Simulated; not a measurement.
# Ba2YF6Re, PBEsol: a self-consistent calculation at fixed positions

Program: an electronic-structure code (development build), plane waves with its own PAW datasets. The cell is a known structure type with other elements put in, then strained and with its atoms displaced. It was generated, and needn't be a real material.

## Input

Lengths are in Å, energies in eV and positions fractional. Keys for the starting density, mixing and convergence are left out.

```yaml
crystal:
  lattice:
    - [0.000647, 4.198839, 4.177492]
    - [4.189852, -0.016936, 4.195076]
    - [4.204482, 4.231052, -0.031566]
  atoms:
    - { symbol: Ba, position: [0.251629, 0.23101, 0.247269] }
    - { symbol: Ba, position: [0.764454, 0.723075, 0.753574] }
    - { symbol: "Y", position: [0.497491, 0.495136, 0.514343] }
    - { symbol: F, position: [0.742833, 0.253165, 0.260273] }
    - { symbol: F, position: [0.256639, 0.734933, 0.267904] }
    - { symbol: F, position: [0.246101, 0.770878, 0.768564] }
    - { symbol: F, position: [0.738362, 0.228166, 0.768186] }
    - { symbol: F, position: [0.211024, 0.266775, 0.76104] }
    - { symbol: F, position: [0.723753, 0.777649, 0.281436] }
    - { symbol: Re, position: [0.989908, 0.996768, 0.020738] }
kpoints:
  mp_grid: { grid: [4, 4, 4], shift: [0.5, 0.5, 0.0] }
magnetization:
  spin_polarized: false
scf:
  occupations: { method: fermi_dirac }
  lower_state_search: "off"
hamiltonian:
  pseudopotentials: { kind: paw }
  xc: pbesol
basis:
  ecutwfc: 420
```

## Result

- Free energy: -31063.3543 eV per cell, -3106.3354 eV per atom (its zero depends on the PAW datasets)
- Energy extrapolated to zero smearing: -31063.2467 eV per cell
- Valence electrons: 88
- k-points at the start of the run: 32
- Spin: not polarised

Electrons near each atom are the smooth valence density's integral over a sphere (radii in Å: Ba 1.40, Y 1.40, F 0.96, Re 1.40). The spheres may overlap, only waves up to 11 Å⁻¹ are summed, and the values aren't ionic charges.

| Atom | Electrons |
|---|---|
| Ba 1 | 7.45 |
| Ba 2 | 7.45 |
| Y 3 | 9.48 |
| F 4 | 6.76 |
| F 5 | 6.75 |
| F 6 | 6.76 |
| F 7 | 6.75 |
| F 8 | 6.75 |
| F 9 | 6.76 |
| Re 10 | 14.03 |

Long-wave Fourier components of the smooth valence density, as its integral over the cell times exp(-iG·r), in electrons:

| h k l | d, Å | Re | Im |
|---|---|---|---|
| 0 0 1 | 4.888 | 3.64 | -0.77 |
| 0 1 0 | 4.866 | 4.96 | -0.09 |
| 1 1 1 | 4.840 | 5.32 | -0.52 |
| 1 0 0 | 4.839 | 4.04 | 0.67 |
| 1 0 1 | 4.223 | 19.3 | 0.68 |
| 1 1 0 | 4.202 | 19.2 | 0.52 |
| 0 1 1 | 4.197 | 19.1 | -4.47 |
| 0 1 -1 | 2.996 | 9.71 | 0.66 |
| 1 1 2 | 2.982 | 9.25 | -0.30 |
| 1 0 -1 | 2.974 | 9.85 | -1.71 |
| 1 -1 0 | 2.971 | 8.74 | 2.50 |
| 1 2 1 | 2.965 | 9.69 | 7.07 |
| 2 1 1 | 2.962 | 9.55 | -2.57 |
| 1 0 2 | 2.555 | 1.54 | -0.72 |

This state isn't known to be the ground state.
